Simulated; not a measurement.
# Se8Al4Li4, PBE: a self-consistent calculation at fixed positions

Program: an electronic-structure code (development build), plane waves with its own PAW datasets. The cell is strained, with displaced atoms. It was generated, and needn't be a real material.

## Input

Lengths are in Å, energies in eV and positions fractional. Keys for the starting density, mixing and convergence are left out.

```yaml
crystal:
  lattice:
    - [6.780816, 0.178952, 0.154442]
    - [0.2168, 7.936351, -0.166278]
    - [0.14767, -0.131231, 6.685219]
  atoms:
    - { symbol: Se, position: [0.060686, 0.111909, 0.629266] }
    - { symbol: Se, position: [0.928465, 0.885669, 0.126872] }
    - { symbol: Se, position: [0.424795, 0.613095, 0.129228] }
    - { symbol: Se, position: [0.569713, 0.374343, 0.626517] }
    - { symbol: Se, position: [0.406312, 0.133402, 0.102213] }
    - { symbol: Se, position: [0.605131, 0.85992, 0.62216] }
    - { symbol: Se, position: [0.088367, 0.645445, 0.604673] }
    - { symbol: Se, position: [0.896762, 0.365218, 0.10892] }
    - { symbol: Al, position: [0.064843, 0.131677, 0.008411] }
    - { symbol: Al, position: [0.92418, 0.872926, 0.498494] }
    - { symbol: Al, position: [0.418664, 0.632174, 0.49698] }
    - { symbol: Al, position: [0.579146, 0.371534, 0.996778] }
    - { symbol: Li, position: [0.078331, 0.621972, 0.004798] }
    - { symbol: Li, position: [0.914247, 0.376083, 0.493223] }
    - { symbol: Li, position: [0.418697, 0.123991, 0.499043] }
    - { symbol: Li, position: [0.58059, 0.880834, 0.999909] }
kpoints:
  mp_grid: { grid: [3, 3, 3], shift: [0.0, 0.0, 0.5] }
magnetization:
  spin_polarized: false
scf:
  occupations: { method: fermi_dirac }
  lower_state_search: "off"
hamiltonian:
  pseudopotentials: { kind: paw }
  xc: pbe
basis:
  ecutwfc: 420
```

## Result

- Free energy: -46737.8001 eV per cell, -2921.1125 eV per atom (its zero depends on the PAW datasets)
- Energy extrapolated to zero smearing: -46737.8001 eV per cell
- Valence electrons: 152
- k-points at the start of the run: 14
- Spin: not polarised

Electrons near each atom are the smooth valence density's integral over a sphere (radii in Å: Se 1.40, Al 1.40, Li 1.40). The spheres may overlap, only waves up to 11 Å⁻¹ are summed, and the values aren't ionic charges.

| Atom | Electrons |
|---|---|
| Se 1 | 15.19 |
| Se 2 | 15.18 |
| Se 3 | 15.23 |
| Se 4 | 15.15 |
| Se 5 | 15.18 |
| Se 6 | 15.23 |
| Se 7 | 15.30 |
| Se 8 | 15.33 |
| Al 9 | 2.39 |
| Al 10 | 2.52 |
| Al 11 | 2.24 |
| Al 12 | 2.39 |
| Li 13 | 2.84 |
| Li 14 | 2.82 |
| Li 15 | 2.79 |
| Li 16 | 2.91 |

Long-wave Fourier components of the smooth valence density, as the integral over the cell of the density times exp(-iG·r), in electrons:

| h k l | d, Å | Re | Im |
|---|---|---|---|
| 0 1 0 | 7.923 | 1.40 | 0.26 |
| 1 0 0 | 6.768 | 0.93 | 2.66 |
| 0 0 1 | 6.676 | 0.89 | 0.79 |
| 1 1 0 | 5.292 | 7.29 | 2.46 |
| 0 1 -1 | 5.215 | 0.53 | -7.26 |
| 1 -1 0 | 5.012 | 5.17 | -1.49 |
| 0 1 1 | 5.002 | -0.03 | -2.78 |
| 1 0 1 | 4.867 | -3.39 | -0.87 |
| 1 0 -1 | 4.646 | -0.36 | -0.31 |
| 1 1 1 | 4.163 | -1.95 | -4.16 |
| 1 -1 1 | 4.131 | -1.07 | 0.35 |
| 1 1 -1 | 4.131 | -0.53 | -1.92 |
| 0 2 0 | 3.961 | -2.91 | 0.40 |
| 1 -1 -1 | 3.895 | -0.74 | -1.68 |

This state isn't known to be the ground state.
